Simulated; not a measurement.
# CsEu2NiF5, r2SCAN +U: a self-consistent calculation at fixed positions

Program: an electronic-structure code (development build), plane waves with its own PAW datasets. The cell is a known structure type with other elements put in, at an estimated volume. It was generated, and needn't be a real material.

## Input

Lengths are in Å, energies in eV and positions fractional. Keys for the starting density, mixing and convergence are left out.

```yaml
crystal:
  lattice:
    - [0.0, 6.126718, 0.0]
    - [3.978573, 0.0, 0.0]
    - [1.989286, 3.063359, -6.023899]
  symmetry: { detect: false, time_reversal: true }
  atoms:
    - { symbol: Cs, position: [0.0, 0.0, 0.0] }
    - { symbol: Eu, position: [0.7027, 0.2027, 0.5946] }
    - { symbol: Eu, position: [0.2973, 0.7973, 0.4054] }
    - { symbol: Ni, position: [0.5, 0.5, 0.0] }
    - { symbol: F, position: [0.112, 0.354, 0.292] }
    - { symbol: F, position: [0.596, 0.354, 0.292] }
    - { symbol: F, position: [0.888, 0.646, 0.708] }
    - { symbol: F, position: [0.404, 0.646, 0.708] }
    - { symbol: F, position: [0.5, 0.0, 0.0] }
kpoints:
  mp_grid: { grid: [4, 5, 3], shift: [0.0, 0.0, 0.0] }
magnetization:
  spin_polarized: false
scf:
  occupations: { method: methfessel_paxton, width: 0.0194 }
hamiltonian:
  pseudopotentials: { kind: paw }
  xc: r2scan
  hubbard:
    projectors: all-electron-ortho-atomic
    sites:
      - { species: Eu, l: f, u: 5.35, j: 0.61 }
      - { species: Ni, l: d, u: 7.0, j: 1.0 }
basis:
  ecutwfc: 500
```

## Result

- Free energy: -33131.8862 eV per cell, -3681.3207 eV per atom (its zero depends on the PAW datasets)
- Energy extrapolated to zero smearing: -33131.8863 eV per cell
- Valence electrons: 96
- k-points at the start of the run: 31
- Spin: not polarised

Electrons near each atom are the smooth valence density's integral over a sphere (radii in Å: Cs 1.40, Eu 1.40, Ni 1.38, F 0.96). The spheres may overlap, only waves up to 11 Å⁻¹ are summed, and the values aren't ionic charges.

| Atom | Electrons |
|---|---|
| Cs 1 | 6.74 |
| Eu 2 | 14.69 |
| Eu 3 | 14.69 |
| Ni 4 | 17.79 |
| F 5 | 6.73 |
| F 6 | 6.73 |
| F 7 | 6.73 |
| F 8 | 6.73 |
| F 9 | 6.78 |

Eigenvalues of the Hubbard occupation matrices (for one spin):

- Eu 2 4f: 0.00 0.00 0.01 0.26 1.00 1.00 1.00
- Eu 3 4f: 0.00 0.00 0.01 0.26 1.00 1.00 1.00
- Ni 4 3d: 0.82 0.94 0.95 0.97 0.98

Long-wave Fourier components of the smooth valence density, as its integral over the cell times exp(-iG·r), in electrons:

| h k l | d, Å | Re | Im |
|---|---|---|---|
| 0 0 1 | 6.024 | -0.49 | 0.00 |
| 1 0 0 | 5.461 | -25.6 | 0.00 |
| 1 0 1 | 5.461 | -25.6 | 0.00 |
| 0 1 0 | 3.778 | -12.8 | 0.00 |
| 0 1 1 | 3.778 | -12.9 | 0.00 |
| 1 0 2 | 3.359 | 0.79 | 0.00 |
| 1 0 -1 | 3.359 | 0.78 | 0.00 |
| 1 1 1 | 3.337 | -7.36 | 0.00 |
| 1 -1 0 | 3.337 | -7.36 | 0.00 |
| 2 0 1 | 3.063 | 20.2 | 0.00 |
| 0 0 2 | 3.012 | 10.6 | 0.00 |
| 1 1 0 | 2.919 | 26.4 | 0.00 |
| 1 -1 1 | 2.919 | 26.4 | 0.00 |
| 1 1 2 | 2.919 | 26.4 | 0.00 |

This state isn't known to be the ground state.
